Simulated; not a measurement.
# Gd4In2Ge4, PBE: a self-consistent calculation at fixed positions

Program: an electronic-structure code (development build), plane waves with its own PAW datasets. The cell is strained, with displaced atoms. It was generated, and needn't be a real material.

## Input

Lengths are in Å, energies in eV and positions fractional. Keys for the starting density, mixing and convergence are left out.

```yaml
crystal:
  lattice:
    - [7.283192, 0.075954, -0.0615]
    - [0.075954, 6.995138, -0.005584]
    - [-0.035442, -0.003218, 4.120303]
  atoms:
    - { symbol: Gd, position: [0.176201, 0.675262, 0.547441] }
    - { symbol: Gd, position: [0.316491, 0.166549, 0.535357] }
    - { symbol: Gd, position: [0.828461, 0.349087, 0.517942] }
    - { symbol: Gd, position: [0.69041, 0.805916, 0.556716] }
    - { symbol: In, position: [0.992212, 0.998965, 0.991704] }
    - { symbol: In, position: [0.502398, 0.496775, 0.049684] }
    - { symbol: Ge, position: [0.395046, 0.861476, 0.925714] }
    - { symbol: Ge, position: [0.153219, 0.395593, 0.02474] }
    - { symbol: Ge, position: [0.593337, 0.126613, 0.947437] }
    - { symbol: Ge, position: [0.908956, 0.645902, 0.959054] }
kpoints:
  mp_grid: { grid: [3, 3, 5], shift: [0.5, 0.5, 0.5] }
magnetization:
  spin_polarized: true
scf:
  occupations: { method: fermi_dirac }
hamiltonian:
  pseudopotentials: { kind: paw }
  xc: pbe
basis:
  ecutwfc: 420
```

## Result

- Free energy: -65707.9896 eV per cell, -6570.7990 eV per atom (its zero depends on the PAW datasets)
- Energy extrapolated to zero smearing: -65707.8865 eV per cell
- Valence electrons: 154
- k-points at the start of the run: 23
- Spin: collinear
- Total spin moment of the cell: about 14.0 μB

Electrons near each atom are the smooth valence density's integral over a sphere (radii in Å: Gd 1.40, In 1.40, Ge 1.40). The spheres may overlap, only waves up to 11 Å⁻¹ are summed, and the values aren't ionic charges. The spin moments are the program's own, from other spheres that don't overlap.

| Atom | Electrons | Spin moment, μB |
|---|---|---|
| Gd 1 | 16.04 | 6.85 |
| Gd 2 | 15.95 | -6.88 |
| Gd 3 | 15.82 | 6.93 |
| Gd 4 | 15.99 | 6.85 |
| In 5 | 11.60 | -0.01 |
| In 6 | 11.65 | -0.02 |
| Ge 7 | 13.37 | -0.02 |
| Ge 8 | 13.28 | -0.01 |
| Ge 9 | 13.27 | -0.01 |
| Ge 10 | 13.45 | -0.03 |

Long-wave Fourier components of the smooth valence density, as its integral over the cell times exp(-iG·r), in electrons:

| h k l | d, Å | Re | Im |
|---|---|---|---|
| 1 0 0 | 7.281 | -0.36 | -3.64 |
| 0 1 0 | 6.994 | -3.78 | 5.34 |
| 1 1 0 | 5.098 | -18.6 | 4.98 |
| 1 -1 0 | 4.991 | -12.5 | -3.74 |
| 0 0 1 | 4.120 | 10.8 | 20.3 |
| 2 0 0 | 3.641 | -5.80 | 1.88 |
| 1 0 -1 | 3.612 | -1.46 | -0.16 |
| 1 0 1 | 3.560 | -4.01 | -5.34 |
| 0 1 -1 | 3.552 | 9.52 | -7.92 |
| 0 1 1 | 3.548 | -6.72 | 9.40 |
| 0 2 0 | 3.497 | -10.5 | -0.72 |
| 2 1 0 | 3.258 | 6.96 | 5.28 |
| 1 1 -1 | 3.225 | 5.01 | 17.5 |
| 2 -1 0 | 3.201 | 2.50 | 0.60 |

A later search on this cell and these settings reached a state 1.1 meV per atom lower, so the state above isn't the ground state.
